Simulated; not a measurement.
# InO, r2SCAN: a self-consistent calculation at fixed positions

Program: an electronic-structure code (development build), plane waves with its own PAW datasets. The cell is a known structure type with other elements put in, then strained and with its atoms displaced. It was generated, and needn't be a real material.

## Input

Lengths are in Å, energies in eV and positions fractional. Keys for the starting density, mixing and convergence are left out.

```yaml
crystal:
  lattice:
    - [0.072481, 2.580755, 2.597522]
    - [2.72207, 0.063061, 2.606943]
    - [2.765219, 2.633324, 0.019912]
  atoms:
    - { symbol: In, position: [0.971128, 0.964743, 0.989635] }
    - { symbol: O, position: [0.498114, 0.490287, 0.501356] }
kpoints:
  mp_grid: { grid: [6, 6, 6], shift: [0.5, 0.5, 0.0] }
magnetization:
  spin_polarized: false
scf:
  occupations: { method: fermi_dirac }
  lower_state_search: "off"
hamiltonian:
  pseudopotentials: { kind: paw }
  xc: r2scan
basis:
  ecutwfc: 500
```

## Result

- Free energy: -6179.3398 eV per cell, -3089.6699 eV per atom (its zero depends on the PAW datasets)
- Energy extrapolated to zero smearing: -6179.3207 eV per cell
- Valence electrons: 19
- k-points at the start of the run: 108
- Spin: not polarised

Electrons near each atom are the smooth valence density's integral over a sphere (radii in Å: In 1.40, O 0.95). The spheres may overlap, only waves up to 11 Å⁻¹ are summed, and the values aren't ionic charges.

| Atom | Electrons |
|---|---|
| In 1 | 11.14 |
| O 2 | 5.47 |

Long-wave Fourier components of the smooth valence density, as its integral over the cell times exp(-iG·r), in electrons:

| h k l | d, Å | Re | Im |
|---|---|---|---|
| 1 1 1 | 3.087 | 2.30 | 3.16 |
| 0 0 1 | 3.057 | 3.06 | 0.53 |
| 0 1 0 | 2.991 | 2.84 | 1.37 |
| 1 0 0 | 2.978 | 2.88 | 1.29 |
| 0 1 1 | 2.705 | 10.7 | 2.15 |
| 1 1 0 | 2.592 | 10.1 | 2.85 |
| 1 0 1 | 2.574 | 10.3 | 1.59 |
| 1 1 2 | 1.907 | 6.59 | 2.44 |
| 1 2 1 | 1.882 | 6.04 | 3.14 |
| 1 0 -1 | 1.861 | 6.92 | 0.56 |
| 2 1 1 | 1.830 | 5.89 | 2.74 |
| 1 -1 0 | 1.825 | 6.72 | -0.29 |
| 0 1 -1 | 1.823 | 6.66 | 0.83 |
| 1 2 2 | 1.643 | 0.48 | 2.16 |

This state isn't known to be the ground state.
